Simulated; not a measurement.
# S, PBEsol: a self-consistent calculation at fixed positions

Program: an electronic-structure code (development build), plane waves with its own PAW datasets. The system is an isolated atom, molecule or cluster in a periodic box.

## Input

Lengths are in Å, energies in eV and positions fractional. Keys for the starting density, mixing and convergence are left out.

```yaml
crystal:
  lattice:
    - [9.099032, 0.0, 0.0]
    - [0.0, 11.873087, 0.0]
    - [0.0, 0.0, 8.598808]
  atoms:
    - { symbol: S, position: [0.292286, 0.508296, 0.497194] }
kpoints:
  mp_grid: { grid: [1, 1, 1], shift: [0.0, 0.0, 0.0] }
magnetization:
  spin_polarized: false
scf:
  occupations: { method: cold, width: 0.0225 }
  lower_state_search: "off"
hamiltonian:
  pseudopotentials: { kind: paw }
  xc: pbesol
basis:
  ecutwfc: 420
```

## Result

- Free energy: -880.5544 eV per cell, -880.5544 eV per atom (its zero depends on the PAW datasets)
- Energy extrapolated to zero smearing: -880.5489 eV per cell
- Valence electrons: 6
- k-points at the start of the run: 1
- Spin: not polarised

Electrons near each atom are the smooth valence density's integral over a sphere (radii in Å: S 1.32). The spheres may overlap, only waves up to 11 Å⁻¹ are summed, and the values aren't ionic charges.

| Atom | Electrons |
|---|---|
| S 1 | 4.69 |

Long-wave Fourier components of the smooth valence density, as its integral over the cell times exp(-iG·r), in electrons:

| h k l | d, Å | Re | Im |
|---|---|---|---|
| 0 1 0 | 11.873 | -5.65 | 0.29 |
| 1 0 0 | 9.099 | -1.42 | -5.23 |
| 0 0 1 | 8.599 | -5.36 | -0.09 |
| 1 1 0 | 7.222 | 1.60 | 4.86 |
| 1 -1 0 | 7.222 | 1.09 | 5.00 |
| 0 1 1 | 6.964 | 5.06 | -0.17 |
| 0 1 -1 | 6.964 | 5.05 | -0.35 |
| 1 0 1 | 6.250 | 1.19 | 4.71 |
| 1 0 -1 | 6.250 | 1.36 | 4.66 |
| 0 2 0 | 5.936 | 4.72 | -0.49 |
| 1 1 1 | 5.530 | -1.36 | -4.38 |
| 1 1 -1 | 5.530 | -1.51 | -4.33 |
| 1 -1 1 | 5.530 | -0.89 | -4.50 |
| 1 -1 -1 | 5.530 | -1.05 | -4.47 |

This state isn't known to be the ground state.
